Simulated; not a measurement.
# In2Bi2Se4, a composed functional: a self-consistent calculation at fixed positions

Program: an electronic-structure code (development build), plane waves with its own PAW datasets. The cell is disordered. It was generated, and needn't be a real material.

## Input

Lengths are in Å, energies in eV and positions fractional. Keys for the starting density, mixing and convergence are left out.

```yaml
crystal:
  lattice:
    - [6.623353, 1.279431, 0.16508]
    - [0.511978, 6.422329, 0.163237]
    - [1.480846, 0.492016, 5.218774]
  atoms:
    - { symbol: In, position: [0.94455, 0.368958, 0.239356] }
    - { symbol: In, position: [0.707307, 0.594743, 0.818837] }
    - { symbol: Bi, position: [0.49179, 0.808836, 0.362428] }
    - { symbol: Bi, position: [0.971076, 0.839911, 0.334711] }
    - { symbol: Se, position: [0.275889, 0.034806, 0.893402] }
    - { symbol: Se, position: [0.361893, 0.369872, 0.335559] }
    - { symbol: Se, position: [0.139967, 0.663724, 0.799897] }
    - { symbol: Se, position: [0.662868, 0.172386, 0.704194] }
kpoints:
  mp_grid: { grid: [3, 3, 4], shift: [0.5, 0.5, 0.5] }
magnetization:
  spin_polarized: false
scf:
  occupations: { method: fermi_dirac }
  lower_state_search: "off"
hamiltonian:
  pseudopotentials: { kind: paw }
  xc: { exchange: { rpbe: 0.23, rpw86: 0.77 }, correlation: pbesol }
basis:
  ecutwfc: 420
```

## Result

- Free energy: -58267.3208 eV per cell, -7283.4151 eV per atom (its zero depends on the PAW datasets)
- Energy extrapolated to zero smearing: -58267.2399 eV per cell
- Valence electrons: 120
- k-points at the start of the run: 18
- Spin: not polarised

Electrons near each atom are the smooth valence density's integral over a sphere (radii in Å: In 1.40, Bi 1.40, Se 1.40). The spheres may overlap, only waves up to 11 Å⁻¹ are summed, and the values aren't ionic charges.

| Atom | Electrons |
|---|---|
| In 1 | 11.37 |
| In 2 | 11.38 |
| Bi 3 | 12.70 |
| Bi 4 | 12.74 |
| Se 5 | 14.81 |
| Se 6 | 14.77 |
| Se 7 | 14.87 |
| Se 8 | 14.81 |

Long-wave Fourier components of the smooth valence density, as its integral over the cell times exp(-iG·r), in electrons:

| h k l | d, Å | Re | Im |
|---|---|---|---|
| 1 0 0 | 6.234 | -2.70 | -7.91 |
| 0 1 0 | 6.199 | -2.05 | 6.21 |
| 0 0 1 | 5.174 | -4.28 | 3.30 |
| 1 1 0 | 5.041 | -1.77 | 6.14 |
| 1 0 1 | 4.689 | 2.71 | -13.1 |
| 1 1 1 | 4.247 | -8.54 | -9.49 |
| 0 1 1 | 4.092 | -1.14 | 6.94 |
| 1 -1 0 | 3.948 | -10.1 | -14.5 |
| 0 1 -1 | 3.863 | 4.62 | -6.02 |
| 1 0 -1 | 3.521 | 12.5 | -3.10 |
| 1 -1 1 | 3.380 | 14.9 | -34.7 |
| 1 1 -1 | 3.195 | -1.11 | -23.6 |
| 2 1 1 | 3.121 | -11.8 | -11.2 |
| 2 0 0 | 3.117 | -4.65 | -1.53 |

This state isn't known to be the ground state.
